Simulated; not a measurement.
# KB2S6, PBE: a self-consistent calculation at fixed positions

Program: an electronic-structure code (development build), plane waves with its own PAW datasets. The cell is a known structure type with other elements put in, then strained and with its atoms displaced. It was generated, and needn't be a real material.

## Input

Lengths are in Å, energies in eV and positions fractional. Keys for the starting density, mixing and convergence are left out.

```yaml
crystal:
  lattice:
    - [0.090115, 4.97922, -0.147412]
    - [3.737806, 0.065857, 0.006679]
    - [1.89613, 2.810132, -10.004745]
  atoms:
    - { symbol: K, position: [0.983293, 0.021083, 0.999422] }
    - { symbol: B, position: [0.325458, 0.784872, 0.35608] }
    - { symbol: B, position: [0.673378, 0.156043, 0.640445] }
    - { symbol: S, position: [0.17858, 0.157906, 0.569145] }
    - { symbol: S, position: [0.812179, 0.749443, 0.431362] }
    - { symbol: S, position: [0.67082, 0.364688, 0.218341] }
    - { symbol: S, position: [0.184403, 0.32016, 0.221778] }
    - { symbol: S, position: [0.374945, 0.629197, 0.778197] }
    - { symbol: S, position: [0.846757, 0.627357, 0.793658] }
kpoints:
  mp_grid: { grid: [4, 5, 2], shift: [0.0, 0.0, 0.0] }
magnetization:
  spin_polarized: false
scf:
  occupations: { method: fermi_dirac, width: 0.0202 }
  lower_state_search: "off"
hamiltonian:
  pseudopotentials: { kind: paw }
  xc: pbe
basis:
  ecutwfc: 420
```

## Result

- Free energy: -7252.7439 eV per cell, -805.8604 eV per atom (its zero depends on the PAW datasets)
- Energy extrapolated to zero smearing: -7252.7397 eV per cell
- Valence electrons: 51
- k-points at the start of the run: 22
- Spin: not polarised

Electrons near each atom are the smooth valence density's integral over a sphere (radii in Å: K 1.40, B 1.15, S 1.32). The spheres may overlap, only waves up to 11 Å⁻¹ are summed, and the values aren't ionic charges.

| Atom | Electrons |
|---|---|
| K 1 | 7.90 |
| B 2 | 1.97 |
| B 3 | 1.96 |
| S 4 | 4.88 |
| S 5 | 4.89 |
| S 6 | 5.09 |
| S 7 | 5.08 |
| S 8 | 5.08 |
| S 9 | 5.10 |

Long-wave Fourier components of the smooth valence density, as its integral over the cell times exp(-iG·r), in electrons:

| h k l | d, Å | Re | Im |
|---|---|---|---|
| 0 0 1 | 9.921 | -0.62 | -0.09 |
| 0 0 2 | 4.961 | -4.29 | 0.61 |
| 1 0 1 | 4.889 | 4.76 | 0.96 |
| 1 0 0 | 4.756 | 7.53 | 1.22 |
| 1 0 2 | 4.090 | 6.66 | 1.14 |
| 1 0 -1 | 3.866 | 4.47 | 1.07 |
| 0 1 0 | 3.675 | 0.46 | -0.72 |
| 0 1 1 | 3.668 | -3.78 | -1.12 |
| 0 0 3 | 3.307 | -0.66 | 0.57 |
| 0 1 -1 | 3.260 | 6.52 | -1.38 |
| 0 1 2 | 3.246 | 2.67 | -1.88 |
| 1 0 3 | 3.194 | 7.50 | 0.29 |
| 1 1 1 | 3.039 | 7.33 | 0.88 |
| 1 0 -2 | 3.016 | 9.17 | 0.43 |

This state isn't known to be the ground state.
